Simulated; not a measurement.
# InP, a composed functional: a self-consistent calculation at fixed positions

Program: an electronic-structure code (development build), plane waves with its own PAW datasets. The cell is a crystal's, with a point defect. It was generated, and needn't be a real material.

## Input

Lengths are in Å, energies in eV and positions fractional. Keys for the starting density, mixing and convergence are left out.

```yaml
crystal:
  lattice:
    - [0.036977, 3.0633, 3.197938]
    - [2.961099, 0.173612, 3.061304]
    - [3.019362, 2.984928, 0.115349]
  atoms:
    - { symbol: In, position: [0.258004, 0.248319, 0.230264] }
    - { symbol: P, position: [0.997162, 0.006713, 0.997866] }
kpoints:
  mp_grid: { grid: [5, 5, 5], shift: [0.0, 0.0, 0.5] }
magnetization:
  spin_polarized: false
scf:
  occupations: { method: fermi_dirac, width: 0.0112 }
  lower_state_search: "off"
hamiltonian:
  pseudopotentials: { kind: paw }
  xc:
    exchange: { pbe: { weight: 1.0, kappa: 1.188, mu: 0.2599 } }
    correlation: pbesol
basis:
  ecutwfc: 420
```

## Result

- Free energy: -6415.7162 eV per cell, -3207.8581 eV per atom (its zero depends on the PAW datasets)
- Energy extrapolated to zero smearing: -6415.7162 eV per cell
- Valence electrons: 18
- k-points at the start of the run: 63
- Spin: not polarised

Electrons near each atom are the smooth valence density's integral over a sphere (radii in Å: In 1.40, P 1.39). The spheres may overlap, only waves up to 11 Å⁻¹ are summed, and the values aren't ionic charges.

| Atom | Electrons |
|---|---|
| In 1 | 11.50 |
| P 2 | 4.52 |

Long-wave Fourier components of the smooth valence density, as its integral over the cell times exp(-iG·r), in electrons:

| h k l | d, Å | Re | Im |
|---|---|---|---|
| 1 1 1 | 3.579 | 1.83 | 8.59 |
| 1 0 0 | 3.518 | 2.06 | -8.49 |
| 0 0 1 | 3.402 | 3.36 | -8.24 |
| 0 1 0 | 3.312 | 2.31 | -8.26 |
| 1 1 0 | 3.064 | -5.78 | 0.26 |
| 0 1 1 | 2.970 | -5.66 | -1.04 |
| 1 0 1 | 2.929 | -5.69 | -0.49 |
| 2 1 1 | 2.212 | 6.06 | 0.19 |
| 1 0 -1 | 2.142 | 5.67 | -0.92 |
| 1 2 1 | 2.123 | 5.62 | 0.48 |
| 1 1 2 | 2.120 | 5.54 | 1.09 |
| 1 -1 0 | 2.052 | 5.29 | -0.29 |
| 0 1 -1 | 2.033 | 5.18 | -0.57 |
| 2 2 1 | 1.881 | 0.29 | -4.29 |

This state isn't known to be the ground state.
